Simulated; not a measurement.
# Ga4Pt8, PBE with spin-orbit coupling: a self-consistent calculation at fixed positions

Program: an electronic-structure code (development build), plane waves with its own PAW datasets. The cell is a known structure type with other elements put in, at an estimated volume. It was generated, and needn't be a real material.

## Input

Lengths are in Å, energies in eV and positions fractional. Keys for the starting density, mixing and convergence are left out.

```yaml
crystal:
  lattice:
    - [3.034302, 0.0, 0.0]
    - [1.517151, -8.54755, 0.0]
    - [0.0, 0.0, -6.638662]
  atoms:
    - { symbol: Ga, position: [0.291, 0.418, 0.229] }
    - { symbol: Ga, position: [0.709, 0.582, 0.729] }
    - { symbol: Pt, position: [0.321, 0.358, 0.594] }
    - { symbol: Pt, position: [0.679, 0.642, 0.094] }
    - { symbol: Pt, position: [0.465, 0.07, 0.0] }
    - { symbol: Pt, position: [0.535, 0.93, 0.5] }
    - { symbol: Ga, position: [0.061, 0.878, 0.193] }
    - { symbol: Ga, position: [0.939, 0.122, 0.693] }
    - { symbol: Pt, position: [0.171, 0.658, 0.452] }
    - { symbol: Pt, position: [0.829, 0.342, 0.952] }
    - { symbol: Pt, position: [0.088, 0.824, 0.82] }
    - { symbol: Pt, position: [0.912, 0.176, 0.32] }
kpoints:
  mp_grid: { grid: [6, 2, 3], shift: [0.5, 0.5, 0.0] }
magnetization:
  noncollinear: true
  spin_orbit: true
scf:
  occupations: { method: fermi_dirac, width: 0.0128 }
hamiltonian:
  pseudopotentials: { kind: paw_fr }
  xc: pbe
basis:
  ecutwfc: 420
```

## Result

- Free energy: -115597.3296 eV per cell, -9633.1108 eV per atom (its zero depends on the PAW datasets)
- Energy extrapolated to zero smearing: -115597.3267 eV per cell
- Valence electrons: 196
- k-points at the start of the run: 12
- Spin: spinor wavefunctions, with every site's spin moment under 0.01 μB

Electrons near each atom are the smooth valence density's integral over a sphere (radii in Å: Ga 1.40, Pt 1.40). The spheres may overlap, only waves up to 11 Å⁻¹ are summed, and the values aren't ionic charges.

| Atom | Electrons |
|---|---|
| Ga 1 | 12.66 |
| Ga 2 | 12.66 |
| Pt 3 | 17.22 |
| Pt 4 | 17.22 |
| Pt 5 | 17.20 |
| Pt 6 | 17.20 |
| Ga 7 | 12.64 |
| Ga 8 | 12.64 |
| Pt 9 | 17.27 |
| Pt 10 | 17.27 |
| Pt 11 | 17.16 |
| Pt 12 | 17.16 |

Long-wave Fourier components of the smooth valence density, as the integral over the cell of the density times exp(-iG·r), in electrons:

| h k l | d, Å | Re | Im |
|---|---|---|---|
| 0 1 0 | 8.548 | 2.33 | 0.00 |
| 0 1 1 | 5.243 | -0.19 | -1.95 |
| 0 1 -1 | 5.243 | 0.19 | -1.95 |
| 0 2 0 | 4.274 | -4.19 | 0.00 |
| 0 2 1 | 3.594 | -3.23 | 0.01 |
| 0 2 -1 | 3.594 | 3.23 | 0.01 |
| 0 0 2 | 3.319 | 4.30 | -7.71 |
| 0 1 2 | 3.094 | 3.88 | 9.21 |
| 0 1 -2 | 3.094 | 3.88 | -9.21 |
| 1 0 0 | 2.988 | 10.4 | 0.00 |
| 1 1 0 | 2.988 | 10.4 | 0.00 |
| 0 3 0 | 2.849 | 11.5 | 0.00 |
| 1 0 1 | 2.724 | -8.36 | 18.1 |
| 1 0 -1 | 2.724 | 8.36 | 18.1 |

This state isn't known to be the ground state.
